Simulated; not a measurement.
# CsIO3, r2SCAN: a self-consistent calculation at fixed positions

Program: an electronic-structure code (development build), plane waves with its own PAW datasets. The cell is disordered. It was generated, and needn't be a real material.

## Input

Lengths are in Å, energies in eV and positions fractional. Keys for the starting density, mixing and convergence are left out.

```yaml
crystal:
  lattice:
    - [3.91968, -0.049914, 0.410707]
    - [0.221741, 5.510781, -0.19799]
    - [0.121821, -0.17446, 5.189896]
  atoms:
    - { symbol: Cs, position: [0.386101, 0.626317, 0.022121] }
    - { symbol: I, position: [0.961755, 0.31634, 0.53099] }
    - { symbol: O, position: [0.967599, 0.918831, 0.691102] }
    - { symbol: O, position: [0.818576, 0.929572, 0.358326] }
    - { symbol: O, position: [0.060635, 0.136762, 0.098666] }
kpoints:
  mp_grid: { grid: [5, 3, 4], shift: [0.0, 0.5, 0.0] }
magnetization:
  spin_polarized: false
scf:
  occupations: { method: fermi_dirac }
  lower_state_search: "off"
hamiltonian:
  pseudopotentials: { kind: paw }
  xc: r2scan
basis:
  ecutwfc: 500
```

## Result

- Free energy: -14909.1644 eV per cell, -2981.8329 eV per atom (its zero depends on the PAW datasets)
- Energy extrapolated to zero smearing: -14909.0895 eV per cell
- Valence electrons: 44
- k-points at the start of the run: 31
- Spin: not polarised

Electrons near each atom are the smooth valence density's integral over a sphere (radii in Å: Cs 1.40, I 1.40, O 0.95). The spheres may overlap, only waves up to 11 Å⁻¹ are summed, and the values aren't ionic charges.

| Atom | Electrons |
|---|---|
| Cs 1 | 6.71 |
| I 2 | 14.85 |
| O 3 | 5.30 |
| O 4 | 5.29 |
| O 5 | 5.30 |

Long-wave Fourier components of the smooth valence density, as the integral over the cell of the density times exp(-iG·r), in electrons:

| h k l | d, Å | Re | Im |
|---|---|---|---|
| 0 1 0 | 5.503 | 3.36 | -7.60 |
| 0 0 1 | 5.138 | -8.54 | -0.43 |
| 1 0 0 | 3.907 | 19.7 | 3.48 |
| 0 1 -1 | 3.898 | 0.22 | 10.4 |
| 0 1 1 | 3.627 | -0.14 | 6.29 |
| 1 0 1 | 3.325 | -11.7 | -6.52 |
| 1 1 0 | 3.236 | 6.33 | -7.46 |
| 1 -1 0 | 3.138 | 5.37 | 14.9 |
| 1 0 -1 | 2.932 | -11.3 | -10.4 |
| 1 -1 1 | 2.870 | 8.77 | -6.38 |
| 1 1 1 | 2.822 | 4.41 | 3.73 |
| 0 2 0 | 2.752 | -2.23 | 7.18 |
| 1 1 -1 | 2.661 | 3.63 | 0.46 |
| 0 0 2 | 2.569 | 7.53 | -6.46 |

This state isn't known to be the ground state.
